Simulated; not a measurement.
# CsPCl3, r2SCANh: a self-consistent calculation at fixed positions

Program: an electronic-structure code (development build), plane waves with its own PAW datasets. The cell is a known structure type with other elements put in, at an estimated volume. It was generated, and needn't be a real material.

## Input

Lengths are in Å, energies in eV and positions fractional. Keys for the starting density, mixing and convergence are left out.

```yaml
crystal:
  lattice:
    - [5.414457, 0.0, 0.0]
    - [0.0, 5.414457, 0.0]
    - [0.0, 0.0, 5.414457]
  atoms:
    - { symbol: Cs, position: [0.0, 0.0, 0.0] }
    - { symbol: P, position: [0.5, 0.5, 0.5] }
    - { symbol: Cl, position: [0.0, 0.5, 0.5] }
    - { symbol: Cl, position: [0.5, 0.0, 0.5] }
    - { symbol: Cl, position: [0.5, 0.5, 0.0] }
kpoints:
  mp_grid: { grid: [2, 2, 2], shift: [0, 0, 0] }
magnetization:
  spin_polarized: false
scf:
  occupations: { method: fermi_dirac, width: 0.019 }
hamiltonian:
  pseudopotentials: { kind: paw }
  xc: r2scanh
basis:
  ecutwfc: 500
```

## Result

The hybrid ran on the mesh above. Its free energy and density were then corrected to a 4×4×4 mesh, by adding the change that an r2SCAN run showed between the two meshes.

- Free energy: -9700.0995 eV per cell, -1940.0199 eV per atom (its zero depends on the PAW datasets)
- Valence electrons: 35
- k-points at the start of the run: 4
- Spin: not polarised

Electrons near each atom are the smooth valence density's integral over a sphere (radii in Å: Cs 1.40, P 1.39, Cl 1.28). The spheres may overlap, only waves up to 11 Å⁻¹ are summed, and the values aren't ionic charges.

| Atom | Electrons |
|---|---|
| Cs 1 | 6.66 |
| P 2 | 3.70 |
| Cl 3 | 6.12 |
| Cl 4 | 6.12 |
| Cl 5 | 6.12 |

Long-wave Fourier components of the smooth valence density, as its integral over the cell times exp(-iG·r), in electrons:

| h k l | d, Å | Re | Im |
|---|---|---|---|
| 0 0 1 | 5.415 | -2.99 | 0.00 |
| 0 1 0 | 5.415 | -2.99 | 0.00 |
| 1 0 0 | 5.415 | -2.99 | 0.00 |
| 0 1 1 | 3.829 | 2.13 | 0.00 |
| 0 1 -1 | 3.829 | 2.13 | 0.00 |
| 1 0 1 | 3.829 | 2.13 | 0.00 |
| 1 0 -1 | 3.829 | 2.13 | 0.00 |
| 1 1 0 | 3.829 | 2.13 | 0.00 |
| 1 -1 0 | 3.829 | 2.13 | 0.00 |
| 1 1 1 | 3.126 | 12.6 | 0.00 |
| 1 1 -1 | 3.126 | 12.6 | 0.00 |
| 1 -1 1 | 3.126 | 12.6 | 0.00 |
| 1 -1 -1 | 3.126 | 12.6 | 0.00 |
| 0 0 2 | 2.707 | 12.4 | 0.00 |

This state isn't known to be the ground state.
